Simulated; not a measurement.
# Pd3LuSb, r2SCAN0: a self-consistent calculation at fixed positions

Program: an electronic-structure code (development build), plane waves with its own PAW datasets. The cell is a known structure type with other elements put in, at an estimated volume. It was generated, and needn't be a real material.

## Input

Lengths are in Å, energies in eV and positions fractional. Keys for the starting density, mixing and convergence are left out.

```yaml
crystal:
  lattice:
    - [4.480109, 0.0, 0.0]
    - [0.0, 4.480109, 0.0]
    - [0.0, 0.0, 4.480109]
  atoms:
    - { symbol: Pd, position: [0.0, 0.5, 0.5] }
    - { symbol: Pd, position: [0.5, 0.0, 0.5] }
    - { symbol: Pd, position: [0.5, 0.5, 0.0] }
    - { symbol: Lu, position: [0.0, 0.0, 0.0] }
    - { symbol: Sb, position: [0.5, 0.5, 0.5] }
kpoints:
  mp_grid: { grid: [2, 2, 2], shift: [0, 0, 0] }
magnetization:
  spin_polarized: false
scf:
  occupations: { method: cold, width: 0.05 }
hamiltonian:
  pseudopotentials: { kind: paw }
  xc: r2scan0
basis:
  ecutwfc: 500
```

## Result

The hybrid ran on the mesh above. Its free energy and density were then corrected to a 4×4×4 mesh, by adding the change that an r2SCAN run showed between the two meshes.

- Free energy: -42190.8855 eV per cell, -8438.1771 eV per atom (its zero depends on the PAW datasets)
- Valence electrons: 94
- k-points at the start of the run: 4
- Spin: not polarised

Electrons near each atom are the smooth valence density's integral over a sphere (radii in Å: Pd 1.40, Lu 1.40, Sb 1.40). The spheres may overlap, only waves up to 11 Å⁻¹ are summed, and the values aren't ionic charges.

| Atom | Electrons |
|---|---|
| Pd 1 | 17.92 |
| Pd 2 | 17.92 |
| Pd 3 | 17.92 |
| Lu 4 | 22.53 |
| Sb 5 | 14.76 |

Long-wave Fourier components of the smooth valence density, as its integral over the cell times exp(-iG·r), in electrons:

| h k l | d, Å | Re | Im |
|---|---|---|---|
| 0 0 1 | 4.480 | -5.76 | 0.00 |
| 0 1 0 | 4.480 | -5.76 | 0.00 |
| 1 0 0 | 4.480 | -5.76 | 0.00 |
| 0 1 1 | 3.168 | 14.6 | 0.00 |
| 0 1 -1 | 3.168 | 14.6 | 0.00 |
| 1 0 1 | 3.168 | 14.6 | 0.00 |
| 1 0 -1 | 3.168 | 14.6 | 0.00 |
| 1 1 0 | 3.168 | 14.6 | 0.00 |
| 1 -1 0 | 3.168 | 14.6 | 0.00 |
| 1 1 1 | 2.587 | 38.4 | 0.00 |
| 1 1 -1 | 2.587 | 38.4 | 0.00 |
| 1 -1 1 | 2.587 | 38.4 | 0.00 |
| 1 -1 -1 | 2.587 | 38.4 | 0.00 |
| 0 0 2 | 2.240 | 46.7 | 0.00 |

This state isn't known to be the ground state.
